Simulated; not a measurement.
# Ca4Pt4O12Se, a composed functional: a self-consistent calculation at fixed positions

Program: an electronic-structure code (development build), plane waves with its own PAW datasets. The cell is a crystal's, with a point defect. It was generated, and needn't be a real material.

## Input

Lengths are in Å, energies in eV and positions fractional. Keys for the starting density, mixing and convergence are left out.

```yaml
crystal:
  lattice:
    - [6.582359, 0.004459, -0.009131]
    - [1.642052, -5.216227, -0.008307]
    - [3.301914, -0.006698, -7.724417]
  atoms:
    - { symbol: Ca, position: [0.263715, 0.465359, 0.75412] }
    - { symbol: Ca, position: [0.754635, 0.50173, 0.745945] }
    - { symbol: Ca, position: [0.242388, 0.501078, 0.266785] }
    - { symbol: Ca, position: [0.777459, 0.486655, 0.262165] }
    - { symbol: Pt, position: [0.010486, 0.01698, 0.988718] }
    - { symbol: Pt, position: [0.504242, 0.020321, 0.011199] }
    - { symbol: Pt, position: [0.244817, 0.95949, 0.518958] }
    - { symbol: Pt, position: [0.754197, 0.983691, 0.518212] }
    - { symbol: O, position: [0.084654, 0.190451, 0.742215] }
    - { symbol: O, position: [0.606965, 0.150345, 0.752903] }
    - { symbol: O, position: [0.414472, 0.858798, 0.262383] }
    - { symbol: O, position: [0.930653, 0.869106, 0.247595] }
    - { symbol: O, position: [0.326767, 0.765244, 0.966743] }
    - { symbol: O, position: [0.83843, 0.75524, 0.950695] }
    - { symbol: O, position: [0.453469, 0.23421, 0.463654] }
    - { symbol: O, position: [0.981837, 0.237041, 0.432275] }
    - { symbol: O, position: [0.162062, 0.206921, 0.033542] }
    - { symbol: O, position: [0.678588, 0.224732, 0.038628] }
    - { symbol: O, position: [0.033023, 0.771847, 0.532626] }
    - { symbol: O, position: [0.573798, 0.765509, 0.532697] }
    - { symbol: Se, position: [0.38288, 0.953083, 0.742029] }
kpoints:
  mp_grid: { grid: [3, 4, 3], shift: [0.0, 0.0, 0.5] }
magnetization:
  spin_polarized: false
scf:
  occupations: { method: fermi_dirac, width: 0.0548 }
  lower_state_search: "off"
hamiltonian:
  pseudopotentials: { kind: paw }
  xc:
    exchange: { pbe: { weight: 1.0, kappa: 1.049, mu: 0.1763 } }
    correlation: pbe
basis:
  ecutwfc: 420
```

## Result

- Free energy: -69273.4067 eV per cell, -3298.7337 eV per atom (its zero depends on the PAW datasets)
- Energy extrapolated to zero smearing: -69273.3516 eV per cell
- Valence electrons: 200
- k-points at the start of the run: 19
- Spin: not polarised

Electrons near each atom are the smooth valence density's integral over a sphere (radii in Å: Ca 1.40, Pt 1.40, O 0.95, Se 1.40). The spheres may overlap, only waves up to 11 Å⁻¹ are summed, and the values aren't ionic charges.

| Atom | Electrons |
|---|---|
| Ca 1 | 8.65 |
| Ca 2 | 8.50 |
| Ca 3 | 8.42 |
| Ca 4 | 8.40 |
| Pt 5 | 17.64 |
| Pt 6 | 17.25 |
| Pt 7 | 17.36 |
| Pt 8 | 17.64 |
| O 9 | 5.73 |
| O 10 | 5.73 |
| O 11 | 5.59 |
| O 12 | 5.56 |
| O 13 | 5.65 |
| O 14 | 5.55 |
| O 15 | 5.56 |
| O 16 | 5.58 |
| O 17 | 5.80 |
| O 18 | 5.68 |
| O 19 | 5.77 |
| O 20 | 5.81 |
| Se 21 | 16.10 |

Long-wave Fourier components of the smooth valence density, as its integral over the cell times exp(-iG·r), in electrons:

| h k l | d, Å | Re | Im |
|---|---|---|---|
| 0 0 1 | 7.720 | -2.60 | 17.6 |
| 1 0 1 | 5.821 | 7.80 | -11.0 |
| 1 0 0 | 5.813 | -5.84 | -9.53 |
| 0 1 0 | 5.217 | 58.5 | 2.45 |
| 1 1 1 | 4.569 | 10.1 | -7.66 |
| 1 1 0 | 4.560 | -7.16 | -11.6 |
| 0 1 1 | 4.327 | 4.86 | 4.72 |
| 0 1 -1 | 4.318 | -1.62 | -21.5 |
| 1 0 2 | 3.984 | 8.69 | 12.7 |
| 1 0 -1 | 3.977 | -6.78 | 9.51 |
| 0 0 2 | 3.860 | 26.2 | -1.82 |
| 1 1 2 | 3.508 | 8.76 | 12.8 |
| 1 1 -1 | 3.495 | -8.19 | 5.85 |
| 1 -1 0 | 3.439 | -10.8 | -5.08 |

This state isn't known to be the ground state.
